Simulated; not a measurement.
# Te4In2Zn, LDA: a self-consistent calculation at fixed positions

Program: an electronic-structure code (development build), plane waves with its own PAW datasets. The cell is a crystal's, with a point defect. It was generated, and needn't be a real material.

## Input

Lengths are in Å, energies in eV and positions fractional. Keys for the starting density, mixing and convergence are left out.

```yaml
crystal:
  lattice:
    - [-0.149993, 6.087867, 0.017261]
    - [6.444362, -0.149993, 0.077812]
    - [3.069398, 2.951682, -6.039795]
  atoms:
    - { symbol: Te, position: [0.509394, 0.504853, 0.974474] }
    - { symbol: In, position: [0.748064, 0.240566, 0.480454] }
    - { symbol: Zn, position: [0.955232, 0.971232, 0.014371] }
    - { symbol: Te, position: [0.360083, 0.392799, 0.753212] }
    - { symbol: In, position: [0.635855, 0.140629, 0.228236] }
    - { symbol: Te, position: [0.857406, 0.87182, 0.764314] }
    - { symbol: Te, position: [0.13719, 0.617016, 0.263322] }
kpoints:
  mp_grid: { grid: [4, 3, 3], shift: [0.5, 0.0, 0.5] }
magnetization:
  spin_polarized: false
scf:
  occupations: { method: fermi_dirac }
  lower_state_search: "off"
hamiltonian:
  pseudopotentials: { kind: paw }
  xc: lda
basis:
  ecutwfc: 420
```

## Result

- Free energy: -41466.1526 eV per cell, -5923.7361 eV per atom (its zero depends on the PAW datasets)
- Energy extrapolated to zero smearing: -41466.1005 eV per cell
- Valence electrons: 102
- k-points at the start of the run: 18
- Spin: not polarised

Electrons near each atom are the smooth valence density's integral over a sphere (radii in Å: Te 1.40, In 1.40, Zn 1.40). The spheres may overlap, only waves up to 11 Å⁻¹ are summed, and the values aren't ionic charges.

| Atom | Electrons |
|---|---|
| Te 1 | 14.37 |
| In 2 | 11.63 |
| Zn 3 | 11.27 |
| Te 4 | 14.21 |
| In 5 | 11.62 |
| Te 6 | 14.30 |
| Te 7 | 14.11 |

Long-wave Fourier components of the smooth valence density, as its integral over the cell times exp(-iG·r), in electrons:

| h k l | d, Å | Re | Im |
|---|---|---|---|
| 0 0 1 | 6.086 | 15.1 | 2.56 |
| 0 1 0 | 5.750 | -6.53 | -6.54 |
| 0 1 1 | 5.632 | -2.72 | 10.5 |
| 1 0 0 | 5.455 | -1.68 | 12.5 |
| 1 0 1 | 5.427 | -4.54 | -9.05 |
| 1 -1 0 | 4.531 | 14.4 | 6.04 |
| 1 1 1 | 4.319 | 9.16 | 0.92 |
| 1 -1 1 | 3.657 | 27.6 | 43.2 |
| 1 -1 -1 | 3.612 | 31.1 | -42.4 |
| 1 1 0 | 3.558 | 27.9 | 44.5 |
| 1 1 2 | 3.487 | 24.7 | -32.3 |
| 0 1 -1 | 3.472 | 1.44 | 10.3 |
| 0 1 2 | 3.394 | 1.27 | -14.2 |
| 1 0 -1 | 3.385 | -1.83 | 0.81 |

This state isn't known to be the ground state.
